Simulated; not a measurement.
# K2Sb2Mn2, PBE: a self-consistent calculation at fixed positions

Program: an electronic-structure code (development build), plane waves with its own PAW datasets. The cell is strained, with displaced atoms. It was generated, and needn't be a real material.

## Input

Lengths are in Å, energies in eV and positions fractional. Keys for the starting density, mixing and convergence are left out.

```yaml
crystal:
  lattice:
    - [4.808301, 0.148554, 0.040193]
    - [0.148554, 4.729678, 0.04692]
    - [0.070514, 0.082315, 7.704091]
  atoms:
    - { symbol: K, position: [0.933686, 0.498047, 0.664794] }
    - { symbol: K, position: [0.436445, 0.011563, 0.341118] }
    - { symbol: Sb, position: [0.04262, 0.547636, 0.214192] }
    - { symbol: Sb, position: [0.471195, 0.966904, 0.769193] }
    - { symbol: Mn, position: [0.952611, 0.022903, 0.03101] }
    - { symbol: Mn, position: [0.485728, 0.511828, 0.994779] }
kpoints:
  mp_grid: { grid: [4, 4, 3], shift: [0.0, 0.5, 0.0] }
magnetization:
  spin_polarized: false
scf:
  occupations: { method: fermi_dirac }
  lower_state_search: "off"
hamiltonian:
  pseudopotentials: { kind: paw }
  xc: pbe
basis:
  ecutwfc: 420
```

## Result

- Free energy: -23838.7026 eV per cell, -3973.1171 eV per atom (its zero depends on the PAW datasets)
- Energy extrapolated to zero smearing: -23838.4941 eV per cell
- Valence electrons: 78
- k-points at the start of the run: 24
- Spin: not polarised

Electrons near each atom are the smooth valence density's integral over a sphere (radii in Å: K 1.40, Sb 1.40, Mn 1.40). The spheres may overlap, only waves up to 11 Å⁻¹ are summed, and the values aren't ionic charges.

| Atom | Electrons |
|---|---|
| K 1 | 7.88 |
| K 2 | 7.90 |
| Sb 3 | 13.16 |
| Sb 4 | 13.08 |
| Mn 5 | 14.00 |
| Mn 6 | 14.03 |

Long-wave Fourier components of the smooth valence density, as its integral over the cell times exp(-iG·r), in electrons:

| h k l | d, Å | Re | Im |
|---|---|---|---|
| 0 0 1 | 7.702 | 24.3 | -1.85 |
| 1 0 0 | 4.801 | -0.79 | -2.60 |
| 0 1 0 | 4.722 | 0.17 | 4.50 |
| 1 0 1 | 4.105 | -3.85 | -12.4 |
| 0 1 1 | 4.062 | -1.33 | 8.01 |
| 1 0 -1 | 4.044 | 4.95 | 15.4 |
| 0 1 -1 | 3.991 | -1.76 | -6.94 |
| 0 0 2 | 3.851 | -2.83 | -5.61 |
| 1 1 0 | 3.476 | -5.81 | -0.68 |
| 1 -1 0 | 3.267 | -8.26 | 1.83 |
| 1 1 1 | 3.200 | 32.9 | 2.01 |
| 1 1 -1 | 3.137 | 14.3 | 6.99 |
| 1 0 2 | 3.029 | 3.49 | -13.2 |
| 0 1 2 | 3.014 | -0.91 | 5.62 |

This state isn't known to be the ground state.
